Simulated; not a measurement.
# Au2I6Cs2, r2SCAN: a self-consistent calculation at fixed positions

Program: an electronic-structure code (development build), plane waves with its own PAW datasets. The cell is a slab in vacuum. It was generated, and needn't be a real material.

## Input

Lengths are in Å, energies in eV and positions fractional. Keys for the starting density, mixing and convergence are left out.

```yaml
crystal:
  lattice:
    - [8.087017, 0.0, 0.0]
    - [3.985023, -7.338616, 0.0]
    - [0.0, 0.0, 22.06849925]
  atoms:
    - { symbol: Au, position: [0.806781, 0.805895, 0.55126765] }
    - { symbol: Au, position: [0.474045, 0.475728, 0.38516439] }
    - { symbol: I, position: [0.948437, 0.939175, 0.60295103] }
    - { symbol: I, position: [0.077789, 0.646802, 0.47884529] }
    - { symbol: I, position: [0.633338, 0.648018, 0.45973988] }
    - { symbol: I, position: [0.463965, 0.946519, 0.60487207] }
    - { symbol: I, position: [0.628383, 0.163641, 0.43825333] }
    - { symbol: I, position: [0.984284, 0.396268, 0.61483561] }
    - { symbol: Cs, position: [0.447777, 0.448595, 0.60522306] }
    - { symbol: Cs, position: [0.119947, 0.131184, 0.45666247] }
kpoints:
  mp_grid: { grid: [3, 3, 1], shift: [0.0, 0.0, 0.0] }
magnetization:
  spin_polarized: false
scf:
  occupations: { method: methfessel_paxton, width: 0.029 }
  lower_state_search: "off"
hamiltonian:
  pseudopotentials: { kind: paw }
  xc: r2scan
efield:
  axis: 3
  dipole_correction: true
  amplitude: 0.086
basis:
  ecutwfc: 500
```

## Result

- Free energy: -82871.2279 eV per cell, -8287.1228 eV per atom (its zero depends on the PAW datasets)
- Energy extrapolated to zero smearing: -82871.2279 eV per cell
- Valence electrons: 158
- k-points at the start of the run: 5
- Spin: not polarised

Electrons near each atom are the smooth valence density's integral over a sphere (radii in Å: Au 1.40, I 1.40, Cs 1.40). The spheres may overlap, only waves up to 11 Å⁻¹ are summed, and the values aren't ionic charges.

| Atom | Electrons |
|---|---|
| Au 1 | 18.13 |
| Au 2 | 17.73 |
| I 3 | 15.35 |
| I 4 | 15.15 |
| I 5 | 15.06 |
| I 6 | 15.07 |
| I 7 | 15.09 |
| I 8 | 15.07 |
| Cs 9 | 6.67 |
| Cs 10 | 6.67 |

Long-wave Fourier components of the smooth valence density, as the integral over the cell of the density times exp(-iG·r), in electrons:

| h k l | d, Å | Re | Im |
|---|---|---|---|
| 0 0 1 | 22.069 | -135 | 15.3 |
| 0 0 2 | 11.034 | 78.0 | -20.5 |
| 0 0 3 | 7.356 | -13.4 | 11.8 |
| 0 1 0 | 7.339 | -7.20 | 18.9 |
| 1 0 0 | 7.107 | -4.98 | 24.6 |
| 1 1 0 | 7.059 | -5.26 | 19.8 |
| 0 1 1 | 6.964 | -2.40 | -2.33 |
| 0 1 -1 | 6.964 | 12.5 | -37.4 |
| 1 0 1 | 6.765 | -0.01 | -0.95 |
| 1 0 -1 | 6.765 | 5.00 | -45.2 |
| 1 1 1 | 6.723 | 12.1 | -38.9 |
| 1 1 -1 | 6.723 | 1.33 | 1.50 |
| 0 1 2 | 6.111 | 12.9 | -5.93 |
| 0 1 -2 | 6.111 | -13.9 | 49.4 |

This state isn't known to be the ground state.
